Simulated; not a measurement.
# NaPdRb2F6, r2SCAN +U: a self-consistent calculation at fixed positions

Program: an electronic-structure code (development build), plane waves with its own PAW datasets. The cell is a known structure type with other elements put in, at an estimated volume. It was generated, and needn't be a real material.

## Input

Lengths are in Å, energies in eV and positions fractional. Keys for the starting density, mixing and convergence are left out.

```yaml
crystal:
  lattice:
    - [0.0, 4.232314, 4.232314]
    - [4.232314, 0.0, 4.232314]
    - [4.232314, 4.232314, 0.0]
  atoms:
    - { symbol: Na, position: [0.5, 0.5, 0.5] }
    - { symbol: Pd, position: [0.0, 0.0, 0.0] }
    - { symbol: Rb, position: [0.25, 0.25, 0.25] }
    - { symbol: Rb, position: [0.75, 0.75, 0.75] }
    - { symbol: F, position: [0.766, 0.234, 0.234] }
    - { symbol: F, position: [0.234, 0.766, 0.234] }
    - { symbol: F, position: [0.234, 0.766, 0.766] }
    - { symbol: F, position: [0.766, 0.234, 0.766] }
    - { symbol: F, position: [0.234, 0.234, 0.766] }
    - { symbol: F, position: [0.766, 0.766, 0.234] }
kpoints:
  mp_grid: { grid: [4, 4, 4], shift: [0.0, 0.0, 0.0] }
magnetization:
  spin_polarized: true
scf:
  occupations: { method: fermi_dirac }
hamiltonian:
  pseudopotentials: { kind: paw }
  xc: r2scan
  hubbard:
    projectors: all-electron-ortho-atomic
    sites:
      - { species: Pd, l: d, u_eff: 2.13 }
      - { species: F, l: p, u_eff: 0.0 }
    v: [{ species: [Pd, F], l: [d, p], v: 1.48, r_cut: 2.377 }]
basis:
  ecutwfc: 500
```

## Result

- Free energy: -19896.1449 eV per cell, -1989.6145 eV per atom (its zero depends on the PAW datasets)
- Energy extrapolated to zero smearing: -19896.1436 eV per cell
- Valence electrons: 87
- k-points at the start of the run: 36 (the crystal's symmetry wasn't imposed)
- Spin: collinear
- Total spin moment of the cell: about 1.0 μB

Electrons near each atom are the smooth valence density's integral over a sphere (radii in Å: Na 1.40, Pd 1.40, Rb 1.40, F 0.96). The spheres may overlap, only waves up to 11 Å⁻¹ are summed, and the values aren't ionic charges. The spin moments are the program's own, from other spheres that don't overlap.

| Atom | Electrons | Spin moment, μB |
|---|---|---|
| Na 1 | 8.46 | 0.00 |
| Pd 2 | 17.72 | 0.62 |
| Rb 3 | 7.46 | 0.00 |
| Rb 4 | 7.46 | 0.00 |
| F 5 | 6.72 | -0.01 |
| F 6 | 6.75 | 0.08 |
| F 7 | 6.72 | -0.01 |
| F 8 | 6.75 | 0.08 |
| F 9 | 6.75 | 0.08 |
| F 10 | 6.75 | 0.08 |

Long-wave Fourier components of the smooth valence density, as its integral over the cell times exp(-iG·r), in electrons:

| h k l | d, Å | Re | Im |
|---|---|---|---|
| 0 0 1 | 4.887 | 10.9 | 0.00 |
| 0 1 0 | 4.887 | 10.9 | 0.00 |
| 1 0 0 | 4.887 | 10.9 | 0.00 |
| 1 1 1 | 4.887 | 10.9 | 0.00 |
| 0 1 1 | 4.232 | 22.7 | 0.00 |
| 1 0 1 | 4.232 | 22.4 | 0.00 |
| 1 1 0 | 4.232 | 22.4 | 0.00 |
| 0 1 -1 | 2.993 | 15.6 | 0.00 |
| 1 0 -1 | 2.993 | 15.8 | 0.00 |
| 1 1 2 | 2.993 | 15.8 | 0.00 |
| 1 2 1 | 2.993 | 15.8 | 0.00 |
| 1 -1 0 | 2.993 | 15.8 | 0.00 |
| 2 1 1 | 2.993 | 15.6 | 0.00 |
| 0 1 2 | 2.552 | 2.82 | 0.00 |

This state isn't known to be the ground state.
